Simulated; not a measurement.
# TiO3La, PBE: a self-consistent calculation at fixed positions

Program: an electronic-structure code (development build), plane waves with its own PAW datasets. The cell is a known structure type with other elements put in, at an estimated volume. It was generated, and needn't be a real material.

## Input

Lengths are in Å, energies in eV and positions fractional. Keys for the starting density, mixing and convergence are left out.

```yaml
crystal:
  lattice:
    - [4.11004644, 0.0, 0.0]
    - [0.0, 4.11004644, 0.0]
    - [0.0, 0.0, 4.11004644]
  atoms:
    - { symbol: Ti, position: [0.0, 0.0, 0.0], spin: 1.0 }
    - { symbol: O, position: [0.5, 0.0, 0.0] }
    - { symbol: O, position: [0.0, 0.5, 0.0] }
    - { symbol: O, position: [0.0, 0.0, 0.5] }
    - { symbol: La, position: [0.5, 0.5, 0.5] }
kpoints:
  mp_grid: { grid: [5, 5, 5], shift: [0.5, 0.5, 0.5] }
magnetization:
  spin_polarized: true
scf:
  occupations: { method: fermi_dirac, width: 0.0312 }
hamiltonian:
  pseudopotentials: { kind: paw }
  xc: pbe
basis:
  ecutwfc: 420
```

## Result

- Free energy: -10460.1208 eV per cell, -2092.0242 eV per atom (its zero depends on the PAW datasets)
- Energy extrapolated to zero smearing: -10460.1180 eV per cell
- Valence electrons: 41
- k-points at the start of the run: 10
- Spin: collinear, with every site's spin moment under 0.01 μB

Electrons near each atom are the smooth valence density's integral over a sphere (radii in Å: Ti 1.40, O 0.95, La 1.40). The spheres may overlap, only waves up to 11 Å⁻¹ are summed, and the values aren't ionic charges.

| Atom | Electrons |
|---|---|
| Ti 1 | 11.47 |
| O 2 | 5.65 |
| O 3 | 5.65 |
| O 4 | 5.65 |
| La 5 | 8.04 |

Long-wave Fourier components of the smooth valence density, as the integral over the cell of the density times exp(-iG·r), in electrons:

| h k l | d, Å | Re | Im |
|---|---|---|---|
| 0 0 1 | 4.110 | 8.04 | 0.00 |
| 0 1 0 | 4.110 | 8.04 | 0.00 |
| 1 0 0 | 4.110 | 8.04 | 0.00 |
| 0 1 1 | 2.906 | 6.42 | 0.00 |
| 0 1 -1 | 2.906 | 6.42 | 0.00 |
| 1 0 1 | 2.906 | 6.42 | 0.00 |
| 1 0 -1 | 2.906 | 6.42 | 0.00 |
| 1 1 0 | 2.906 | 6.42 | 0.00 |
| 1 -1 0 | 2.906 | 6.42 | 0.00 |
| 1 1 1 | 2.373 | -7.79 | 0.00 |
| 1 1 -1 | 2.373 | -7.79 | 0.00 |
| 1 -1 1 | 2.373 | -7.79 | 0.00 |
| 1 -1 -1 | 2.373 | -7.79 | 0.00 |
| 0 0 2 | 2.055 | 15.9 | 0.00 |

This state isn't known to be the ground state.
